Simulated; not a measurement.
# Br2ClRb4, PBE: a self-consistent calculation at fixed positions

Program: an electronic-structure code (development build), plane waves with its own PAW datasets. The cell is a known structure type with other elements put in, then strained and with its atoms displaced. It was generated, and needn't be a real material.

## Input

Lengths are in Å, energies in eV and positions fractional. Keys for the starting density, mixing and convergence are left out.

```yaml
crystal:
  lattice:
    - [-0.008097, 5.450191, 0.013596]
    - [5.456627, -0.008097, 0.00863]
    - [2.710593, 2.699507, -8.632173]
  atoms:
    - { symbol: Br, position: [0.347344, 0.375062, 0.285695] }
    - { symbol: Br, position: [0.640379, 0.653574, 0.705411] }
    - { symbol: Cl, position: [0.99802, 0.988584, 0.992156] }
    - { symbol: Rb, position: [0.162934, 0.161978, 0.691573] }
    - { symbol: Rb, position: [0.81856, 0.869377, 0.302941] }
    - { symbol: Rb, position: [0.51938, 0.996873, 0.99779] }
    - { symbol: Rb, position: [0.008717, 0.499555, 0.006583] }
kpoints:
  mp_grid: { grid: [4, 4, 2], shift: [0.5, 0.0, 0.5] }
magnetization:
  spin_polarized: false
scf:
  occupations: { method: fermi_dirac }
  lower_state_search: "off"
hamiltonian:
  pseudopotentials: { kind: paw }
  xc: pbe
basis:
  ecutwfc: 420
```

## Result

- Free energy: -19722.0306 eV per cell, -2817.4329 eV per atom (its zero depends on the PAW datasets)
- Energy extrapolated to zero smearing: -19721.9984 eV per cell
- Valence electrons: 57
- k-points at the start of the run: 16
- Spin: not polarised

Electrons near each atom are the smooth valence density's integral over a sphere (radii in Å: Br 1.40, Cl 1.28, Rb 1.40). The spheres may overlap, only waves up to 11 Å⁻¹ are summed, and the values aren't ionic charges.

| Atom | Electrons |
|---|---|
| Br 1 | 6.05 |
| Br 2 | 6.04 |
| Cl 3 | 6.51 |
| Rb 4 | 7.52 |
| Rb 5 | 7.50 |
| Rb 6 | 7.57 |
| Rb 7 | 7.56 |

Long-wave Fourier components of the smooth valence density, as its integral over the cell times exp(-iG·r), in electrons:

| h k l | d, Å | Re | Im |
|---|---|---|---|
| 0 0 1 | 8.643 | 13.7 | -0.08 |
| 0 1 0 | 5.208 | 6.76 | 0.35 |
| 1 0 0 | 5.205 | 5.41 | 0.62 |
| 0 1 1 | 5.199 | 6.47 | 0.97 |
| 1 0 1 | 5.191 | 7.81 | 0.65 |
| 0 0 2 | 4.322 | -0.29 | -0.60 |
| 1 0 -1 | 3.969 | 1.92 | 0.13 |
| 0 1 -1 | 3.968 | 2.14 | 0.20 |
| 0 1 2 | 3.956 | 2.07 | 1.93 |
| 1 0 2 | 3.950 | 2.45 | 0.09 |
| 1 -1 0 | 3.862 | 12.8 | 3.54 |
| 1 1 1 | 3.850 | 13.0 | 1.16 |
| 1 -1 -1 | 3.528 | -12.5 | -0.52 |
| 1 1 0 | 3.525 | -11.4 | 1.38 |

This state isn't known to be the ground state.
